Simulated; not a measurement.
# ONBr, B3LYP: a self-consistent calculation at fixed positions

Program: an electronic-structure code (development build), plane waves with its own PAW datasets. The system is an isolated atom, molecule or cluster in a periodic box.

## Input

Lengths are in Å, energies in eV and positions fractional. Keys for the starting density, mixing and convergence are left out.

```yaml
crystal:
  lattice:
    - [11.625902, 0.0, 0.0]
    - [0.0, 10.997432, 0.0]
    - [0.0, 0.0, 11.664903]
  atoms:
    - { symbol: O, position: [0.426837479, 0.451229936, 0.425410376] }
    - { symbol: "N", position: [0.434569209, 0.511875253, 0.515713729] }
    - { symbol: Br, position: [0.573162521, 0.548770064, 0.574589624] }
kpoints:
  mp_grid: { grid: [1, 1, 1], shift: [0, 0, 0] }
magnetization:
  spin_polarized: false
scf:
  occupations: { method: gaussian, width: 0.0147 }
hamiltonian:
  pseudopotentials: { kind: paw }
  xc: b3lyp
basis:
  ecutwfc: 420
```

## Result

- Free energy: -3745.0285 eV per cell, -1248.3428 eV per atom (its zero depends on the PAW datasets)
- Valence electrons: 18
- k-points at the start of the run: 1
- Spin: not polarised

Electrons near each atom are the smooth valence density's integral over a sphere (radii in Å: O 0.95, N 1.02, Br 1.40). The spheres may overlap, only waves up to 11 Å⁻¹ are summed, and the values aren't ionic charges.

| Atom | Electrons |
|---|---|
| O 1 | 5.83 |
| N 2 | 5.33 |
| Br 3 | 6.30 |

Long-wave Fourier components of the smooth valence density, as its integral over the cell times exp(-iG·r), in electrons:

| h k l | d, Å | Re | Im |
|---|---|---|---|
| 0 0 1 | 11.665 | -15.9 | 0.73 |
| 1 0 0 | 11.626 | -15.6 | -1.69 |
| 0 1 0 | 10.997 | -16.6 | 0.52 |
| 1 0 1 | 8.235 | 11.6 | 1.16 |
| 1 0 -1 | 8.235 | 15.9 | 2.30 |
| 0 1 1 | 8.002 | 13.0 | -1.01 |
| 0 1 -1 | 8.002 | 16.4 | 0.16 |
| 1 1 0 | 7.989 | 12.9 | 1.34 |
| 1 -1 0 | 7.989 | 15.8 | 2.15 |
| 1 1 1 | 6.591 | -8.09 | -0.94 |
| 1 1 -1 | 6.591 | -14.9 | -1.91 |
| 1 -1 1 | 6.591 | -13.4 | -1.68 |
| 1 -1 -1 | 6.591 | -14.4 | -2.51 |
| 0 0 2 | 5.832 | 10.7 | -0.78 |

This state isn't known to be the ground state.
